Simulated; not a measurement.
# K2H2F4, r2SCAN: a self-consistent calculation at fixed positions

Program: an electronic-structure code (development build), plane waves with its own PAW datasets. The cell is strained, with displaced atoms. It was generated, and needn't be a real material.

## Input

Lengths are in Å, energies in eV and positions fractional. Keys for the starting density, mixing and convergence are left out.

```yaml
crystal:
  lattice:
    - [-2.752398, 2.75191, 3.302517]
    - [2.750982, -2.751187, 3.300735]
    - [2.751707, 2.750495, -3.301914]
  atoms:
    - { symbol: K, position: [0.24997, 0.250267, 0.999485] }
    - { symbol: K, position: [0.742271, 0.746309, 0.994688] }
    - { symbol: H, position: [0.503114, 0.002217, 0.48895] }
    - { symbol: H, position: [0.994303, 0.504471, 0.502408] }
    - { symbol: F, position: [0.634493, 0.143037, 0.776142] }
    - { symbol: F, position: [0.149397, 0.362637, 0.501606] }
    - { symbol: F, position: [0.355723, 0.851436, 0.214799] }
    - { symbol: F, position: [0.8621, 0.646769, 0.504161] }
kpoints:
  mp_grid: { grid: [4, 4, 5], shift: [0.0, 0.0, 0.0] }
magnetization:
  spin_polarized: false
scf:
  occupations: { method: fermi_dirac }
  lower_state_search: "off"
hamiltonian:
  pseudopotentials: { kind: paw }
  xc: r2scan
basis:
  ecutwfc: 500
```

## Result

- Free energy: -6363.5441 eV per cell, -795.4430 eV per atom (its zero depends on the PAW datasets)
- Energy extrapolated to zero smearing: -6363.5441 eV per cell
- Valence electrons: 48
- k-points at the start of the run: 42
- Spin: not polarised

Electrons near each atom are the smooth valence density's integral over a sphere (radii in Å: K 1.40, H 0.66, F 0.96). The spheres may overlap, only waves up to 11 Å⁻¹ are summed, and the values aren't ionic charges.

| Atom | Electrons |
|---|---|
| K 1 | 7.87 |
| K 2 | 7.87 |
| H 3 | 1.06 |
| H 4 | 1.01 |
| F 5 | 6.82 |
| F 6 | 6.81 |
| F 7 | 6.84 |
| F 8 | 6.84 |

Long-wave Fourier components of the smooth valence density, as its integral over the cell times exp(-iG·r), in electrons:

| h k l | d, Å | Re | Im |
|---|---|---|---|
| 1 0 -1 | 4.228 | 0.11 | 0.12 |
| 1 0 0 | 4.228 | -0.58 | -0.53 |
| 0 1 -1 | 4.227 | -0.33 | 0.05 |
| 0 1 0 | 4.226 | -0.39 | 0.35 |
| 1 -1 0 | 3.891 | 1.58 | -0.03 |
| 0 0 1 | 3.890 | 1.19 | 0.50 |
| 1 1 -1 | 3.302 | 13.3 | -0.55 |
| 1 -1 -1 | 2.751 | 5.28 | -0.03 |
| 1 -1 1 | 2.751 | 6.28 | 0.32 |
| 2 0 -1 | 2.518 | -16.7 | -0.69 |
| 1 1 -2 | 2.518 | -17.5 | 0.33 |
| 1 1 0 | 2.517 | -16.9 | 0.46 |
| 0 2 -1 | 2.517 | -17.1 | -0.11 |
| 2 -1 -1 | 2.307 | -14.1 | 0.19 |

This state isn't known to be the ground state.
